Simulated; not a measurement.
# Ca2VO3, a composed functional: a self-consistent calculation at fixed positions

Program: an electronic-structure code (development build), plane waves with its own PAW datasets. The cell is a known structure type with other elements put in, at an estimated volume. It was generated, and needn't be a real material.

## Input

Lengths are in Å, energies in eV and positions fractional. Keys for the starting density, mixing and convergence are left out.

```yaml
crystal:
  lattice:
    - [0.0, 0.0, 3.26094211]
    - [0.0, -3.78125197, 0.0]
    - [6.1231468, 1.89062599, -1.63047105]
  atoms:
    - { symbol: Ca, position: [0.65, 0.15, 0.3], spin: 0.0 }
    - { symbol: Ca, position: [0.35, 0.85, 0.7], spin: 0.0 }
    - { symbol: V, position: [0.0, 0.5, 0.0], spin: 2.0 }
    - { symbol: O, position: [0.84, 0.34, 0.68], spin: 0.0 }
    - { symbol: O, position: [0.16, 0.66, 0.32], spin: 0.0 }
    - { symbol: O, position: [0.0, 0.0, 0.0], spin: 0.0 }
kpoints:
  mp_grid: { grid: [6, 5, 3], shift: [0, 0, 0] }
magnetization:
  spin_polarized: true
scf:
  occupations: { method: gaussian, width: 0.0959 }
hamiltonian:
  pseudopotentials: { kind: paw }
  xc:
    exchange: pbe
    correlation: pbe
    exx: { coeff: 0.453, omega: 0.177 }
basis:
  ecutwfc: 420
```

## Result

- Free energy: -8257.3622 eV per cell, -1376.2270 eV per atom (its zero depends on the PAW datasets)
- Energy extrapolated to zero smearing: -8257.3622 eV per cell
- Valence electrons: 51
- k-points at the start of the run: 46
- Spin: collinear
- Total spin moment of the cell: about 2.0 μB

Electrons near each atom are the smooth valence density's integral over a sphere (radii in Å: Ca 1.40, V 1.40, O 0.95). The spheres may overlap, only waves up to 11 Å⁻¹ are summed, and the values aren't ionic charges. The spin moments are the program's own, from other spheres that don't overlap.

| Atom | Electrons | Spin moment, μB |
|---|---|---|
| Ca 1 | 8.56 | 0.00 |
| Ca 2 | 8.56 | 0.00 |
| V 3 | 13.04 | 1.42 |
| O 4 | 5.78 | 0.02 |
| O 5 | 5.78 | 0.02 |
| O 6 | 5.90 | 0.03 |

Long-wave Fourier components of the smooth valence density, as its integral over the cell times exp(-iG·r), in electrons:

| h k l | d, Å | Re | Im |
|---|---|---|---|
| 0 0 1 | 6.123 | 7.08 | 0.00 |
| 0 1 0 | 3.613 | -2.17 | 0.00 |
| 0 1 -1 | 3.613 | -2.17 | 0.00 |
| 1 0 0 | 3.151 | 11.3 | 0.00 |
| 1 0 -1 | 3.151 | 11.3 | 0.00 |
| 0 0 2 | 3.062 | -2.13 | 0.00 |
| 0 1 1 | 2.774 | -4.83 | 0.00 |
| 0 1 -2 | 2.774 | -4.83 | 0.00 |
| 1 0 1 | 2.548 | 12.5 | 0.00 |
| 1 0 -2 | 2.548 | 12.5 | 0.00 |
| 1 1 -1 | 2.470 | -20.4 | 0.00 |
| 1 -1 0 | 2.470 | -20.4 | 0.00 |
| 1 1 0 | 2.290 | 2.88 | 0.00 |
| 1 1 -2 | 2.290 | 2.88 | 0.00 |

This state isn't known to be the ground state.
